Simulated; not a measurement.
# S2CuSc, PBE: a self-consistent calculation at fixed positions

Program: an electronic-structure code (development build), plane waves with its own PAW datasets. The cell is strained, with displaced atoms. It was generated, and needn't be a real material.

## Input

Lengths are in Å, energies in eV and positions fractional. Keys for the starting density, mixing and convergence are left out.

```yaml
crystal:
  lattice:
    - [1.877, 3.24397, 0.002714]
    - [-1.880401, 3.245934, -0.001776]
    - [0.007333, 0.000885, 6.133927]
  atoms:
    - { symbol: S, position: [0.352222, 0.303001, 0.754785] }
    - { symbol: S, position: [0.617774, 0.782925, 0.247423] }
    - { symbol: Cu, position: [0.306379, 0.368454, 0.393366] }
    - { symbol: Sc, position: [0.937131, 0.94791, 0.015617] }
kpoints:
  mp_grid: { grid: [6, 6, 3], shift: [0.5, 0.5, 0.5] }
magnetization:
  spin_polarized: false
scf:
  occupations: { method: cold, width: 0.1107 }
  lower_state_search: "off"
hamiltonian:
  pseudopotentials: { kind: paw }
  xc: pbe
basis:
  ecutwfc: 420
```

## Result

- Free energy: -10568.9845 eV per cell, -2642.2461 eV per atom (its zero depends on the PAW datasets)
- Energy extrapolated to zero smearing: -10568.9845 eV per cell
- Valence electrons: 42
- k-points at the start of the run: 54
- Spin: not polarised

Electrons near each atom are the smooth valence density's integral over a sphere (radii in Å: S 1.32, Cu 1.40, Sc 1.40). The spheres may overlap, only waves up to 11 Å⁻¹ are summed, and the values aren't ionic charges.

| Atom | Electrons |
|---|---|
| S 1 | 5.39 |
| S 2 | 5.77 |
| Cu 3 | 18.87 |
| Sc 4 | 9.83 |

Long-wave Fourier components of the smooth valence density, as the integral over the cell of the density times exp(-iG·r), in electrons:

| h k l | d, Å | Re | Im |
|---|---|---|---|
| 0 0 1 | 6.134 | -4.36 | -11.7 |
| 0 1 0 | 3.253 | -4.15 | -8.77 |
| 1 0 0 | 3.250 | -3.09 | -11.8 |
| 1 1 0 | 3.245 | -5.99 | 18.6 |
| 0 0 2 | 3.067 | 4.10 | 13.1 |
| 0 1 -1 | 2.876 | 14.9 | 6.10 |
| 1 0 1 | 2.875 | 4.88 | 15.6 |
| 0 1 1 | 2.872 | 11.7 | 14.3 |
| 1 0 -1 | 2.869 | 13.8 | 9.90 |
| 1 1 1 | 2.869 | 14.4 | -1.55 |
| 1 1 -1 | 2.868 | 4.54 | -10.1 |
| 0 1 -2 | 2.234 | -6.82 | 8.43 |
| 1 0 2 | 2.233 | 16.8 | -5.80 |
| 0 1 2 | 2.229 | 12.1 | -9.75 |

This state isn't known to be the ground state.
